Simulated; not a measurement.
# H4Se6Ge2, a composed functional: a self-consistent calculation at fixed positions

Program: an electronic-structure code (development build), plane waves with its own PAW datasets. The cell is a known structure type with other elements put in, at an estimated volume. It was generated, and needn't be a real material.

## Input

Lengths are in Å, energies in eV and positions fractional. Keys for the starting density, mixing and convergence are left out.

```yaml
crystal:
  lattice:
    - [0.0, 6.062483, 0.0]
    - [5.900573, -3.031242, 0.0]
    - [-1.105262, 3.031242, -7.000753]
  atoms:
    - { symbol: H, position: [0.8099, 0.4377, 0.8179] }
    - { symbol: H, position: [0.1901, 0.5623, 0.1821] }
    - { symbol: Se, position: [0.1117, 0.8156, 0.5922] }
    - { symbol: Se, position: [0.8883, 0.1844, 0.4078] }
    - { symbol: Ge, position: [0.1197, 0.054, 0.8146] }
    - { symbol: Ge, position: [0.8803, 0.946, 0.1854] }
    - { symbol: Se, position: [0.2864, 0.0, 0.0] }
    - { symbol: Se, position: [0.7136, 0.0, 0.0] }
    - { symbol: H, position: [0.586, 0.8029, 0.6309] }
    - { symbol: H, position: [0.414, 0.1971, 0.3691] }
    - { symbol: Se, position: [0.2984, 0.372, 0.7752] }
    - { symbol: Se, position: [0.7016, 0.628, 0.2248] }
kpoints:
  mp_grid: { grid: [4, 3, 3], shift: [0.5, 0.0, 0.0] }
magnetization:
  spin_polarized: false
scf:
  occupations: { method: fermi_dirac, width: 0.015 }
  lower_state_search: "off"
hamiltonian:
  pseudopotentials: { kind: paw }
  xc:
    exchange: { pbe: { weight: 1.0, kappa: 0.772, mu: 0.1219 } }
    correlation: { pbe: { weight: 1.0, beta: 0.0444 } }
basis:
  ecutwfc: 420
```

## Result

- Free energy: -41093.1882 eV per cell, -3424.4323 eV per atom (its zero depends on the PAW datasets)
- Energy extrapolated to zero smearing: -41093.1853 eV per cell
- Valence electrons: 128
- k-points at the start of the run: 18
- Spin: not polarised

Electrons near each atom are the smooth valence density's integral over a sphere (radii in Å: H 0.66, Se 1.40, Ge 1.40). The spheres may overlap, only waves up to 11 Å⁻¹ are summed, and the values aren't ionic charges.

| Atom | Electrons |
|---|---|
| H 1 | 0.39 |
| H 2 | 0.39 |
| Se 3 | 15.26 |
| Se 4 | 15.26 |
| Ge 5 | 14.76 |
| Ge 6 | 14.76 |
| Se 7 | 15.24 |
| Se 8 | 15.24 |
| H 9 | 0.40 |
| H 10 | 0.40 |
| Se 11 | 15.25 |
| Se 12 | 15.25 |

Long-wave Fourier components of the smooth valence density, as its integral over the cell times exp(-iG·r), in electrons:

| h k l | d, Å | Re | Im |
|---|---|---|---|
| 0 0 1 | 7.001 | 19.0 | 0.00 |
| 0 1 0 | 5.828 | 42.2 | 0.00 |
| 1 0 0 | 5.146 | 23.3 | 0.00 |
| 1 -1 1 | 5.146 | 23.3 | 0.00 |
| 1 -1 0 | 4.904 | 31.3 | 0.00 |
| 1 0 1 | 4.904 | 31.3 | 0.00 |
| 0 1 -1 | 4.868 | 10.4 | 0.00 |
| 0 1 1 | 4.171 | 33.2 | 0.00 |
| 1 0 -1 | 3.658 | -58.1 | 0.00 |
| 1 -1 2 | 3.658 | -58.1 | 0.00 |
| 0 0 2 | 3.500 | -4.52 | 0.00 |
| 1 -1 -1 | 3.406 | 0.93 | 0.00 |
| 1 0 2 | 3.406 | 0.94 | 0.00 |
| 1 1 0 | 3.283 | 12.7 | 0.00 |

This state isn't known to be the ground state.
